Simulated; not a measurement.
# H2In2Sb2, r2SCAN: a self-consistent calculation at fixed positions

Program: an electronic-structure code (development build), plane waves with its own PAW datasets. The cell is a known structure type with other elements put in, at an estimated volume. It was generated, and needn't be a real material.

## Input

Lengths are in Å, energies in eV and positions fractional. Keys for the starting density, mixing and convergence are left out.

```yaml
crystal:
  lattice:
    - [3.750206, 0.0, 0.0]
    - [0.0, 3.750206, 0.0]
    - [0.0, 0.0, 8.320206]
  atoms:
    - { symbol: H, position: [0.25, 0.25, 0.24875] }
    - { symbol: H, position: [0.75, 0.75, 0.75125] }
    - { symbol: In, position: [0.75, 0.25, 0.0] }
    - { symbol: In, position: [0.25, 0.75, 0.0] }
    - { symbol: Sb, position: [0.25, 0.25, 0.61556] }
    - { symbol: Sb, position: [0.75, 0.75, 0.38444] }
kpoints:
  mp_grid: { grid: [5, 5, 2], shift: [0.0, 0.0, 0.0] }
magnetization:
  spin_polarized: false
scf:
  occupations: { method: fermi_dirac }
  lower_state_search: "off"
hamiltonian:
  pseudopotentials: { kind: paw }
  xc: r2scan
basis:
  ecutwfc: 500
```

## Result

- Free energy: -24248.5889 eV per cell, -4041.4315 eV per atom (its zero depends on the PAW datasets)
- Energy extrapolated to zero smearing: -24248.5343 eV per cell
- Valence electrons: 58
- k-points at the start of the run: 12
- Spin: not polarised

Electrons near each atom are the smooth valence density's integral over a sphere (radii in Å: H 0.66, In 1.40, Sb 1.40). The spheres may overlap, only waves up to 11 Å⁻¹ are summed, and the values aren't ionic charges.

| Atom | Electrons |
|---|---|
| H 1 | 0.52 |
| H 2 | 0.52 |
| In 3 | 11.67 |
| In 4 | 11.67 |
| Sb 5 | 12.85 |
| Sb 6 | 12.85 |

Long-wave Fourier components of the smooth valence density, as its integral over the cell times exp(-iG·r), in electrons:

| h k l | d, Å | Re | Im |
|---|---|---|---|
| 0 0 1 | 8.320 | 3.26 | 0.00 |
| 0 0 2 | 4.160 | 20.0 | 0.00 |
| 0 1 1 | 3.419 | 11.4 | 0.00 |
| 0 1 -1 | 3.419 | -11.4 | 0.00 |
| 1 0 1 | 3.419 | 11.4 | 0.00 |
| 1 0 -1 | 3.419 | -11.4 | 0.00 |
| 0 1 2 | 2.785 | -16.4 | 0.00 |
| 0 1 -2 | 2.785 | 16.4 | 0.00 |
| 1 0 2 | 2.785 | -16.4 | 0.00 |
| 1 0 -2 | 2.785 | 16.4 | 0.00 |
| 0 0 3 | 2.773 | 23.4 | 0.00 |
| 1 1 0 | 2.652 | -3.76 | 0.00 |
| 1 -1 0 | 2.652 | 3.76 | 0.00 |
| 1 1 1 | 2.527 | 23.9 | 0.00 |

This state isn't known to be the ground state.
